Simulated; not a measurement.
# PbLu3N, PBE: a self-consistent calculation at fixed positions

Program: an electronic-structure code (development build), plane waves with its own PAW datasets. The cell is a known structure type with other elements put in, then strained and with its atoms displaced. It was generated, and needn't be a real material.

## Input

Lengths are in Å, energies in eV and positions fractional. Keys for the starting density, mixing and convergence are left out.

```yaml
crystal:
  lattice:
    - [4.784437, -0.018792, -0.051857]
    - [-0.018792, 4.683517, -0.070411]
    - [-0.051857, -0.070411, 4.65946]
  atoms:
    - { symbol: Pb, position: [0.995414, 0.988351, 0.98455] }
    - { symbol: Lu, position: [0.537656, 0.51019, 0.987527] }
    - { symbol: Lu, position: [0.039168, 0.521729, 0.476902] }
    - { symbol: Lu, position: [0.581695, 0.027089, 0.511104] }
    - { symbol: "N", position: [0.492883, 0.502774, 0.515303] }
kpoints:
  mp_grid: { grid: [4, 4, 4], shift: [0.5, 0.0, 0.0] }
magnetization:
  spin_polarized: false
scf:
  occupations: { method: fermi_dirac }
  lower_state_search: "off"
hamiltonian:
  pseudopotentials: { kind: paw }
  xc: pbe
basis:
  ecutwfc: 420
```

## Result

- Free energy: -56491.3443 eV per cell, -11298.2689 eV per atom (its zero depends on the PAW datasets)
- Energy extrapolated to zero smearing: -56491.2773 eV per cell
- Valence electrons: 94
- k-points at the start of the run: 32
- Spin: not polarised

Electrons near each atom are the smooth valence density's integral over a sphere (radii in Å: Pb 1.40, Lu 1.40, N 1.02). The spheres may overlap, only waves up to 11 Å⁻¹ are summed, and the values aren't ionic charges.

| Atom | Electrons |
|---|---|
| Pb 1 | 12.24 |
| Lu 2 | 23.06 |
| Lu 3 | 23.05 |
| Lu 4 | 23.05 |
| N 5 | 4.91 |

Long-wave Fourier components of the smooth valence density, as its integral over the cell times exp(-iG·r), in electrons:

| h k l | d, Å | Re | Im |
|---|---|---|---|
| 1 0 0 | 4.783 | -12.0 | 10.3 |
| 0 1 0 | 4.682 | -14.8 | 1.50 |
| 0 0 1 | 4.657 | -14.5 | 1.51 |
| 1 0 -1 | 3.374 | -5.65 | 4.77 |
| 1 -1 0 | 3.360 | -5.20 | 4.88 |
| 0 1 -1 | 3.353 | -6.57 | -0.56 |
| 1 1 0 | 3.332 | -1.55 | 13.9 |
| 1 0 1 | 3.300 | -8.88 | -4.47 |
| 0 1 1 | 3.253 | -5.74 | 5.13 |
| 1 1 -1 | 2.758 | 46.2 | -24.1 |
| 1 -1 1 | 2.733 | 50.7 | -7.01 |
| 1 -1 -1 | 2.717 | 50.3 | -13.9 |
| 1 1 1 | 2.664 | 45.9 | -16.7 |
| 2 0 0 | 2.392 | 42.1 | -25.7 |

This state isn't known to be the ground state.
